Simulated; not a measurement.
# ZnCd, a composed functional: a self-consistent calculation at fixed positions

Program: an electronic-structure code (development build), plane waves with its own PAW datasets. The cell is a known structure type with other elements put in, at an estimated volume. It was generated, and needn't be a real material.

## Input

Lengths are in Å, energies in eV and positions fractional. Keys for the starting density, mixing and convergence are left out.

```yaml
crystal:
  lattice:
    - [3.206648, 0.0, 0.0]
    - [0.0, 3.206648, 0.0]
    - [0.0, 0.0, 3.206648]
  atoms:
    - { symbol: Zn, position: [0.0, 0.0, 0.0] }
    - { symbol: Cd, position: [0.5, 0.5, 0.5] }
kpoints:
  mp_grid: { grid: [6, 6, 6], shift: [0.5, 0.5, 0.5] }
magnetization:
  spin_polarized: false
scf:
  occupations: { method: fermi_dirac, width: 0.0156 }
  lower_state_search: "off"
hamiltonian:
  pseudopotentials: { kind: paw }
  xc: { exchange: { b88: 0.11, rpw86: 0.89 }, correlation: lda }
basis:
  ecutwfc: 420
```

## Result

- Free energy: -11731.4680 eV per cell, -5865.7340 eV per atom (its zero depends on the PAW datasets)
- Energy extrapolated to zero smearing: -11731.4680 eV per cell
- Valence electrons: 32
- k-points at the start of the run: 10
- Spin: not polarised

Electrons near each atom are the smooth valence density's integral over a sphere (radii in Å: Zn 1.40, Cd 1.40). The spheres may overlap, only waves up to 11 Å⁻¹ are summed, and the values aren't ionic charges.

| Atom | Electrons |
|---|---|
| Zn 1 | 11.38 |
| Cd 2 | 18.95 |

Long-wave Fourier components of the smooth valence density, as its integral over the cell times exp(-iG·r), in electrons:

| h k l | d, Å | Re | Im |
|---|---|---|---|
| 0 0 1 | 3.207 | -5.30 | 0.00 |
| 0 1 0 | 3.207 | -5.30 | 0.00 |
| 1 0 0 | 3.207 | -5.30 | 0.00 |
| 0 1 1 | 2.267 | 17.7 | 0.00 |
| 0 1 -1 | 2.267 | 17.7 | 0.00 |
| 1 0 1 | 2.267 | 17.7 | 0.00 |
| 1 0 -1 | 2.267 | 17.7 | 0.00 |
| 1 1 0 | 2.267 | 17.7 | 0.00 |
| 1 -1 0 | 2.267 | 17.7 | 0.00 |
| 1 1 1 | 1.851 | -2.38 | 0.00 |
| 1 1 -1 | 1.851 | -2.38 | 0.00 |
| 1 -1 1 | 1.851 | -2.38 | 0.00 |
| 1 -1 -1 | 1.851 | -2.38 | 0.00 |
| 0 0 2 | 1.603 | 11.8 | 0.00 |

This state isn't known to be the ground state.
